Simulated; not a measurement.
# N2H6, r2SCAN: a self-consistent calculation at fixed positions

Program: an electronic-structure code (development build), plane waves with its own PAW datasets. The cell is a known structure type with other elements put in, then strained and with its atoms displaced. It was generated, and needn't be a real material.

## Input

Lengths are in Å, energies in eV and positions fractional. Keys for the starting density, mixing and convergence are left out.

```yaml
crystal:
  lattice:
    - [1.947065, 3.433807, -0.008821]
    - [-2.078648, 3.509776, 0.03988]
    - [0.000794, -2.298671, 3.607873]
  atoms:
    - { symbol: "N", position: [0.027908, 0.999832, 0.997221] }
    - { symbol: "N", position: [0.485132, 0.478549, 0.527644] }
    - { symbol: H, position: [0.912825, 0.56472, 0.749892] }
    - { symbol: H, position: [0.209665, 0.933977, 0.732791] }
    - { symbol: H, position: [0.586966, 0.184821, 0.669136] }
    - { symbol: H, position: [0.143814, 0.342199, 0.254776] }
    - { symbol: H, position: [0.726277, 0.096549, 0.277099] }
    - { symbol: H, position: [0.444621, 0.758509, 0.23819] }
kpoints:
  mp_grid: { grid: [6, 5, 5], shift: [0.5, 0.0, 0.0] }
magnetization:
  spin_polarized: false
scf:
  occupations: { method: fermi_dirac }
  lower_state_search: "off"
hamiltonian:
  pseudopotentials: { kind: paw }
  xc: r2scan
basis:
  ecutwfc: 500
```

## Result

- Free energy: -856.7590 eV per cell, -107.0949 eV per atom (its zero depends on the PAW datasets)
- Energy extrapolated to zero smearing: -856.7586 eV per cell
- Valence electrons: 16
- k-points at the start of the run: 75
- Spin: not polarised

Electrons near each atom are the smooth valence density's integral over a sphere (radii in Å: N 1.02, H 0.66). The spheres may overlap, only waves up to 11 Å⁻¹ are summed, and the values aren't ionic charges.

| Atom | Electrons |
|---|---|
| N 1 | 4.59 |
| N 2 | 4.63 |
| H 3 | 0.44 |
| H 4 | 0.52 |
| H 5 | 0.56 |
| H 6 | 0.56 |
| H 7 | 0.48 |
| H 8 | 0.48 |

Long-wave Fourier components of the smooth valence density, as the integral over the cell of the density times exp(-iG·r), in electrons:

| h k l | d, Å | Re | Im |
|---|---|---|---|
| 0 0 1 | 3.617 | -0.35 | 0.62 |
| 0 1 0 | 3.389 | 0.45 | -0.84 |
| 1 1 -1 | 3.297 | 0.18 | -2.51 |
| 1 0 0 | 3.251 | -0.21 | -1.00 |
| 1 1 0 | 2.934 | 6.28 | 0.14 |
| 0 1 -1 | 2.931 | 6.48 | 1.29 |
| 1 0 -1 | 2.917 | 6.68 | -0.39 |
| 0 1 1 | 2.180 | 4.21 | 0.22 |
| 1 1 -2 | 2.129 | 4.05 | 1.03 |
| 1 0 1 | 2.110 | 4.24 | -0.37 |
| 1 2 -1 | 2.039 | 2.83 | 0.47 |
| 1 -1 0 | 2.011 | 3.19 | -0.39 |
| 2 1 -1 | 1.974 | 2.36 | 0.24 |
| 1 1 1 | 1.847 | -0.12 | -0.55 |

This state isn't known to be the ground state.
